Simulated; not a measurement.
# LiC, r2SCAN0: a self-consistent calculation at fixed positions

Program: an electronic-structure code (development build), plane waves with its own PAW datasets. The cell is a known structure type with other elements put in, then strained and with its atoms displaced. It was generated, and needn't be a real material.

## Input

Lengths are in Å, energies in eV and positions fractional. Keys for the starting density, mixing and convergence are left out.

```yaml
crystal:
  lattice:
    - [1.362244, 2.276039, 0.008047]
    - [-1.323371, 2.253596, -0.019192]
    - [0.026603, -0.006284, 2.606676]
  atoms:
    - { symbol: Li, position: [0.006662, 0.008703, 0.000969] }
    - { symbol: C, position: [0.672403, 0.647094, 0.510715] }
kpoints:
  mp_grid: { grid: [5, 5, 4], shift: [0, 0, 0] }
magnetization:
  spin_polarized: false
scf:
  occupations: { method: methfessel_paxton, width: 0.1303 }
hamiltonian:
  pseudopotentials: { kind: paw }
  xc: r2scan0
basis:
  ecutwfc: 500
```

## Result

The hybrid ran on the mesh above. Its free energy and density were then corrected to a 8×8×7 mesh, by adding the change that an r2SCAN run showed between the two meshes.

- Free energy: -452.2875 eV per cell, -226.1437 eV per atom (its zero depends on the PAW datasets)
- Valence electrons: 7
- k-points at the start of the run: 51
- Spin: not polarised

Electrons near each atom are the smooth valence density's integral over a sphere (radii in Å: Li 1.40, C 1.06). The spheres may overlap, only waves up to 11 Å⁻¹ are summed, and the values aren't ionic charges.

| Atom | Electrons |
|---|---|
| Li 1 | 4.34 |
| C 2 | 3.30 |

Long-wave Fourier components of the smooth valence density, as the integral over the cell of the density times exp(-iG·r), in electrons:

| h k l | d, Å | Re | Im |
|---|---|---|---|
| 0 0 1 | 2.606 | -0.06 | 0.12 |
| 1 0 0 | 2.327 | 0.94 | 1.29 |
| 0 1 0 | 2.292 | 0.74 | 1.09 |
| 1 1 0 | 2.265 | 1.01 | -1.49 |
| 1 0 1 | 1.749 | 1.65 | -0.69 |
| 0 1 -1 | 1.739 | 1.82 | -0.56 |
| 1 0 -1 | 1.723 | 1.70 | -0.58 |
| 1 1 -1 | 1.714 | 1.58 | 0.48 |
| 1 1 1 | 1.705 | 1.64 | 0.40 |
| 0 1 1 | 1.704 | 1.69 | -0.58 |
| 1 -1 0 | 1.343 | 1.35 | -0.03 |
| 2 1 0 | 1.326 | 1.34 | -0.14 |
| 1 2 0 | 1.306 | 1.29 | -0.11 |
| 0 0 2 | 1.303 | 1.23 | -0.04 |

This state isn't known to be the ground state.
